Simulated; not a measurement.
# Br2B6Pr4, a composed functional: a self-consistent calculation at fixed positions

Program: an electronic-structure code (development build), plane waves with its own PAW datasets. The cell is a crystal's, with a point defect. It was generated, and needn't be a real material.

## Input

Lengths are in Å, energies in eV and positions fractional. Keys for the starting density, mixing and convergence are left out.

```yaml
crystal:
  lattice:
    - [3.918799, 0.004975, 0.076706]
    - [-1.955091, 3.363895, -0.07791]
    - [0.303411, -0.180676, 15.564447]
  atoms:
    - { symbol: Br, position: [0.022478, 0.983022, 0.498723] }
    - { symbol: B, position: [0.005168, 0.994524, 0.999797] }
    - { symbol: B, position: [0.702409, 0.867361, 0.252977] }
    - { symbol: B, position: [0.855813, 0.64676, 0.742811] }
    - { symbol: B, position: [0.165559, 0.839682, 0.252788] }
    - { symbol: B, position: [0.305796, 0.162693, 0.744643] }
    - { symbol: B, position: [0.152995, 0.347492, 0.239342] }
    - { symbol: Br, position: [0.836081, 0.17478, 0.753081] }
    - { symbol: Pr, position: [0.678811, 0.350968, 0.376544] }
    - { symbol: Pr, position: [0.303376, 0.667457, 0.870657] }
    - { symbol: Pr, position: [0.654509, 0.299897, 0.134214] }
    - { symbol: Pr, position: [0.310111, 0.666672, 0.630363] }
kpoints:
  mp_grid: { grid: [5, 5, 2], shift: [0.5, 0.0, 0.5] }
magnetization:
  spin_polarized: false
scf:
  occupations: { method: fermi_dirac, width: 0.0423 }
  lower_state_search: "off"
hamiltonian:
  pseudopotentials: { kind: paw }
  xc:
    exchange: { pbe: { weight: 1.0, kappa: 0.674, mu: 0.2553 } }
    correlation: pbe
basis:
  ecutwfc: 420
```

## Result

- Free energy: -34398.6234 eV per cell, -2866.5519 eV per atom (its zero depends on the PAW datasets)
- Energy extrapolated to zero smearing: -34398.4855 eV per cell
- Valence electrons: 84
- k-points at the start of the run: 25
- Spin: not polarised

Electrons near each atom are the smooth valence density's integral over a sphere (radii in Å: Br 1.40, B 1.15, Pr 1.40). The spheres may overlap, only waves up to 11 Å⁻¹ are summed, and the values aren't ionic charges.

| Atom | Electrons |
|---|---|
| Br 1 | 6.26 |
| B 2 | 2.22 |
| B 3 | 2.89 |
| B 4 | 3.45 |
| B 5 | 2.88 |
| B 6 | 3.36 |
| B 7 | 2.91 |
| Br 8 | 7.39 |
| Pr 9 | 10.56 |
| Pr 10 | 10.59 |
| Pr 11 | 10.51 |
| Pr 12 | 10.74 |

Long-wave Fourier components of the smooth valence density, as its integral over the cell times exp(-iG·r), in electrons:

| h k l | d, Å | Re | Im |
|---|---|---|---|
| 0 0 1 | 15.552 | -4.36 | 3.89 |
| 0 0 2 | 7.776 | -13.2 | -0.18 |
| 0 0 3 | 5.184 | -3.71 | -3.06 |
| 0 0 4 | 3.888 | -10.8 | 3.01 |
| 1 0 0 | 3.390 | -2.56 | -0.17 |
| 1 -1 0 | 3.381 | -10.1 | -0.61 |
| 0 1 0 | 3.366 | -5.00 | -1.45 |
| 1 -1 1 | 3.335 | -15.7 | -0.23 |
| 1 0 1 | 3.328 | 11.4 | 1.90 |
| 0 1 -1 | 3.306 | 11.8 | -0.64 |
| 1 0 -1 | 3.297 | -15.0 | -2.54 |
| 0 1 1 | 3.274 | -12.3 | -1.14 |
| 1 -1 -1 | 3.273 | 10.8 | 3.34 |
| 1 -1 2 | 3.153 | 5.68 | -1.71 |

This state isn't known to be the ground state.
